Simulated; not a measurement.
# STi, PBE: a self-consistent calculation at fixed positions

Program: an electronic-structure code (development build), plane waves with its own PAW datasets. The system is an isolated atom, molecule or cluster in a periodic box.

## Input

Lengths are in Å, energies in eV and positions fractional. Keys for the starting density, mixing and convergence are left out.

```yaml
crystal:
  lattice:
    - [10.053046, 0.0, 0.0]
    - [0.0, 8.497222, 0.0]
    - [0.0, 0.0, 13.938559]
  atoms:
    - { symbol: S, position: [0.999192, 0.728551, 0.185477] }
    - { symbol: Ti, position: [0.847548, 0.706315, 0.046127] }
kpoints:
  mp_grid: { grid: [1, 1, 1], shift: [0.0, 0.0, 0.0] }
magnetization:
  spin_polarized: false
scf:
  occupations: { method: gaussian, width: 0.0168 }
  lower_state_search: "off"
hamiltonian:
  pseudopotentials: { kind: paw }
  xc: pbe
basis:
  ecutwfc: 420
```

## Result

- Free energy: -3396.9757 eV per cell, -1698.4878 eV per atom (its zero depends on the PAW datasets)
- Energy extrapolated to zero smearing: -3396.9666 eV per cell
- Valence electrons: 18
- k-points at the start of the run: 1
- Spin: not polarised

Electrons near each atom are the smooth valence density's integral over a sphere (radii in Å: S 1.32, Ti 1.40). The spheres may overlap, only waves up to 11 Å⁻¹ are summed, and the values aren't ionic charges.

| Atom | Electrons |
|---|---|
| S 1 | 5.01 |
| Ti 2 | 10.40 |

Long-wave Fourier components of the smooth valence density, as its integral over the cell times exp(-iG·r), in electrons:

| h k l | d, Å | Re | Im |
|---|---|---|---|
| 0 0 1 | 13.939 | 13.2 | -8.91 |
| 1 0 0 | 10.053 | 12.3 | 8.97 |
| 0 1 0 | 8.497 | -3.65 | 15.9 |
| 1 0 1 | 8.154 | 10.8 | 1.33 |
| 1 0 -1 | 8.154 | 5.59 | 15.3 |
| 0 1 1 | 7.255 | 4.89 | 13.3 |
| 0 1 -1 | 7.255 | -10.9 | 10.3 |
| 0 0 2 | 6.969 | 4.95 | -9.76 |
| 1 1 0 | 6.490 | -10.3 | 8.65 |
| 1 -1 0 | 6.490 | 5.72 | -13.1 |
| 1 1 1 | 5.883 | -3.71 | 8.66 |
| 1 1 -1 | 5.883 | -14.7 | 1.82 |
| 1 -1 1 | 5.883 | -1.12 | -10.7 |
| 1 -1 -1 | 5.883 | 12.5 | -8.13 |

This state isn't known to be the ground state.
